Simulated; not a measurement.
# NH, a composed functional: a self-consistent calculation at fixed positions

Program: an electronic-structure code (development build), plane waves with its own PAW datasets. The system is an isolated atom, molecule or cluster in a periodic box.

## Input

Lengths are in Å, energies in eV and positions fractional. Keys for the starting density, mixing and convergence are left out.

```yaml
crystal:
  lattice:
    - [11.352348, 0.0, 0.0]
    - [0.0, 10.18198, 0.0]
    - [0.0, 0.0, 10.628473]
  atoms:
    - { symbol: "N", position: [0.54111502, 0.504851268, 0.477922815], spin: 2.0 }
    - { symbol: H, position: [0.45888498, 0.495148732, 0.522077185], spin: 0.0 }
kpoints:
  mp_grid: { grid: [1, 1, 1], shift: [0.0, 0.0, 0.0] }
magnetization:
  spin_polarized: true
scf:
  occupations: { method: gaussian, width: 0.0964 }
hamiltonian:
  pseudopotentials: { kind: paw }
  xc: { exchange: { slater: 0.53, b88: 0.47 }, correlation: lyp }
basis:
  ecutwfc: 420
```

## Result

- Free energy: -387.2145 eV per cell, -193.6073 eV per atom (its zero depends on the PAW datasets)
- Energy extrapolated to zero smearing: -387.2145 eV per cell
- Valence electrons: 6
- k-points at the start of the run: 1
- Spin: collinear
- Total spin moment of the cell: about 2.0 μB

Electrons near each atom are the smooth valence density's integral over a sphere (radii in Å: N 1.02, H 0.66). The spheres may overlap, only waves up to 11 Å⁻¹ are summed, and the values aren't ionic charges. The spin moments are the program's own, from other spheres that don't overlap.

| Atom | Electrons | Spin moment, μB |
|---|---|---|
| N 1 | 4.44 | 0.53 |
| H 2 | 0.91 | -0.01 |

Long-wave Fourier components of the smooth valence density, as its integral over the cell times exp(-iG·r), in electrons:

| h k l | d, Å | Re | Im |
|---|---|---|---|
| 1 0 0 | 11.352 | -5.59 | 1.13 |
| 0 0 1 | 10.629 | -5.71 | -0.61 |
| 0 1 0 | 10.182 | -5.75 | 0.13 |
| 1 0 1 | 7.759 | 5.54 | -0.51 |
| 1 0 -1 | 7.759 | 5.11 | -1.63 |
| 1 1 0 | 7.580 | 5.31 | -1.20 |
| 1 -1 0 | 7.580 | 5.40 | -0.95 |
| 0 1 1 | 7.353 | 5.50 | 0.45 |
| 0 1 -1 | 7.353 | 5.45 | -0.71 |
| 1 1 1 | 6.171 | -5.29 | 0.61 |
| 1 1 -1 | 6.171 | -4.83 | 1.67 |
| 1 -1 1 | 6.171 | -5.33 | 0.36 |
| 1 -1 -1 | 6.171 | -4.97 | 1.45 |
| 2 0 0 | 5.676 | 4.51 | -1.94 |

This state isn't known to be the ground state.
